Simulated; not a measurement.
# Cd4Li12, r2SCAN: a self-consistent calculation at fixed positions

Program: an electronic-structure code (development build), plane waves with its own PAW datasets. The cell is a slab in vacuum. It was generated, and needn't be a real material.

## Input

Lengths are in Å, energies in eV and positions fractional. Keys for the starting density, mixing and convergence are left out.

```yaml
crystal:
  lattice:
    - [4.691049, 0.0, 0.0]
    - [-1.5e-05, -5.886116, 0.0]
    - [0.0, 0.0, 25.55047543]
  atoms:
    - { symbol: Cd, position: [0.23791, 0.508304, 0.36870575] }
    - { symbol: Cd, position: [0.277957, 0.013684, 0.56531239] }
    - { symbol: Cd, position: [0.734956, 0.990507, 0.43358253] }
    - { symbol: Cd, position: [0.752727, 0.513154, 0.63473434] }
    - { symbol: Li, position: [0.249799, 0.238856, 0.46802758] }
    - { symbol: Li, position: [0.282707, 0.748692, 0.66732517] }
    - { symbol: Li, position: [0.760091, 0.745251, 0.33302042] }
    - { symbol: Li, position: [0.758146, 0.247359, 0.53202623] }
    - { symbol: Li, position: [0.241346, 1.4e-05, 0.3633404] }
    - { symbol: Li, position: [0.24942, 0.513384, 0.56725352] }
    - { symbol: Li, position: [0.769556, 0.243741, 0.33267483] }
    - { symbol: Li, position: [0.765405, 0.749513, 0.53354381] }
    - { symbol: Li, position: [0.277402, 0.742618, 0.46710392] }
    - { symbol: Li, position: [0.269954, 0.235962, 0.66459697] }
    - { symbol: Li, position: [0.757418, 0.491787, 0.43256092] }
    - { symbol: Li, position: [0.770355, 0.00641, 0.63433908] }
kpoints:
  mp_grid: { grid: [4, 3, 1], shift: [0.0, 0.0, 0.0] }
magnetization:
  spin_polarized: false
scf:
  occupations: { method: fermi_dirac }
  lower_state_search: "off"
hamiltonian:
  pseudopotentials: { kind: paw }
  xc: r2scan
efield:
  axis: 3
  dipole_correction: true
basis:
  ecutwfc: 500
```

## Result

- Free energy: -35534.6330 eV per cell, -2220.9146 eV per atom (its zero depends on the PAW datasets)
- Energy extrapolated to zero smearing: -35534.5120 eV per cell
- Valence electrons: 116
- k-points at the start of the run: 7
- Spin: not polarised

Electrons near each atom are the smooth valence density's integral over a sphere (radii in Å: Cd 1.40, Li 1.40). The spheres may overlap, only waves up to 11 Å⁻¹ are summed, and the values aren't ionic charges.

| Atom | Electrons |
|---|---|
| Cd 1 | 18.74 |
| Cd 2 | 18.76 |
| Cd 3 | 18.75 |
| Cd 4 | 18.74 |
| Li 5 | 2.64 |
| Li 6 | 2.52 |
| Li 7 | 2.52 |
| Li 8 | 2.64 |
| Li 9 | 2.58 |
| Li 10 | 2.63 |
| Li 11 | 2.50 |
| Li 12 | 2.63 |
| Li 13 | 2.65 |
| Li 14 | 2.52 |
| Li 15 | 2.65 |
| Li 16 | 2.59 |

Long-wave Fourier components of the smooth valence density, as the integral over the cell of the density times exp(-iG·r), in electrons:

| h k l | d, Å | Re | Im |
|---|---|---|---|
| 0 0 1 | 25.550 | -90.0 | 0.12 |
| 0 0 2 | 12.775 | 30.5 | 0.20 |
| 0 0 3 | 8.517 | 23.0 | -0.87 |
| 0 0 4 | 6.388 | -42.4 | 1.24 |
| 0 1 0 | 5.886 | 0.20 | 1.94 |
| 0 1 1 | 5.736 | -7.05 | -1.38 |
| 0 1 -1 | 5.736 | -8.11 | -0.92 |
| 0 1 2 | 5.346 | 22.0 | -0.70 |
| 0 1 -2 | 5.346 | 24.5 | -0.53 |
| 0 0 5 | 5.110 | 29.2 | -0.63 |
| 0 1 3 | 4.842 | -30.9 | 2.87 |
| 0 1 -3 | 4.842 | -34.8 | 1.15 |
| 1 0 0 | 4.691 | -2.80 | 0.27 |
| 1 0 1 | 4.614 | -4.39 | -1.92 |

This state isn't known to be the ground state.
